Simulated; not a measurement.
# Os2Hf2, a composed functional: a self-consistent calculation at fixed positions

Program: an electronic-structure code (development build), plane waves with its own PAW datasets. The cell is strained, with displaced atoms. It was generated, and needn't be a real material.

## Input

Lengths are in Å, energies in eV and positions fractional. Keys for the starting density, mixing and convergence are left out.

```yaml
crystal:
  lattice:
    - [3.197692, -0.00386, -3.126379]
    - [0.018974, 3.242067, 0.022834]
    - [3.334446, 0.041808, 3.263133]
  atoms:
    - { symbol: Os, position: [0.008676, 0.506231, 0.496956] }
    - { symbol: Os, position: [0.49915, 0.506271, 0.004233] }
    - { symbol: Hf, position: [0.000467, 0.996314, 0.016203] }
    - { symbol: Hf, position: [0.521236, 0.026261, 0.506958] }
kpoints:
  mp_grid: { grid: [2, 3, 2], shift: [0, 0, 0] }
magnetization:
  spin_polarized: false
scf:
  occupations: { method: fermi_dirac }
hamiltonian:
  pseudopotentials: { kind: paw }
  xc: { preset: r2scan0, exx: 0.383 }
basis:
  ecutwfc: 500
```

## Result

The hybrid ran on the mesh above. Its free energy and density were then corrected to a 4×6×4 mesh, by adding the change that an r2SCAN run showed between the two meshes.

- Free energy: -54239.7394 eV per cell, -13559.9348 eV per atom (its zero depends on the PAW datasets)
- Valence electrons: 84
- k-points at the start of the run: 8
- Spin: not polarised

Electrons near each atom are the smooth valence density's integral over a sphere (radii in Å: Os 1.40, Hf 1.40). The spheres may overlap, only waves up to 11 Å⁻¹ are summed, and the values aren't ionic charges.

| Atom | Electrons |
|---|---|
| Os 1 | 15.03 |
| Os 2 | 15.02 |
| Hf 3 | 24.16 |
| Hf 4 | 24.16 |

Long-wave Fourier components of the smooth valence density, as its integral over the cell times exp(-iG·r), in electrons:

| h k l | d, Å | Re | Im |
|---|---|---|---|
| 0 0 1 | 4.664 | -0.09 | -1.83 |
| 1 0 0 | 4.471 | 0.17 | 2.03 |
| 1 0 1 | 3.264 | 16.4 | -4.61 |
| 0 1 0 | 3.242 | 16.6 | -1.81 |
| 1 0 -1 | 3.192 | 16.6 | 0.57 |
| 0 1 1 | 2.685 | 0.32 | 2.44 |
| 0 1 -1 | 2.639 | -0.02 | 3.54 |
| 1 -1 0 | 2.627 | -0.01 | -0.46 |
| 1 1 0 | 2.622 | 0.72 | 5.41 |
| 0 0 2 | 2.332 | 41.2 | -4.20 |
| 1 1 1 | 2.313 | 40.3 | -6.74 |
| 1 -1 -1 | 2.291 | 40.6 | 2.34 |
| 1 -1 1 | 2.287 | 40.5 | -1.80 |
| 1 1 -1 | 2.259 | 39.4 | -2.54 |

This state isn't known to be the ground state.
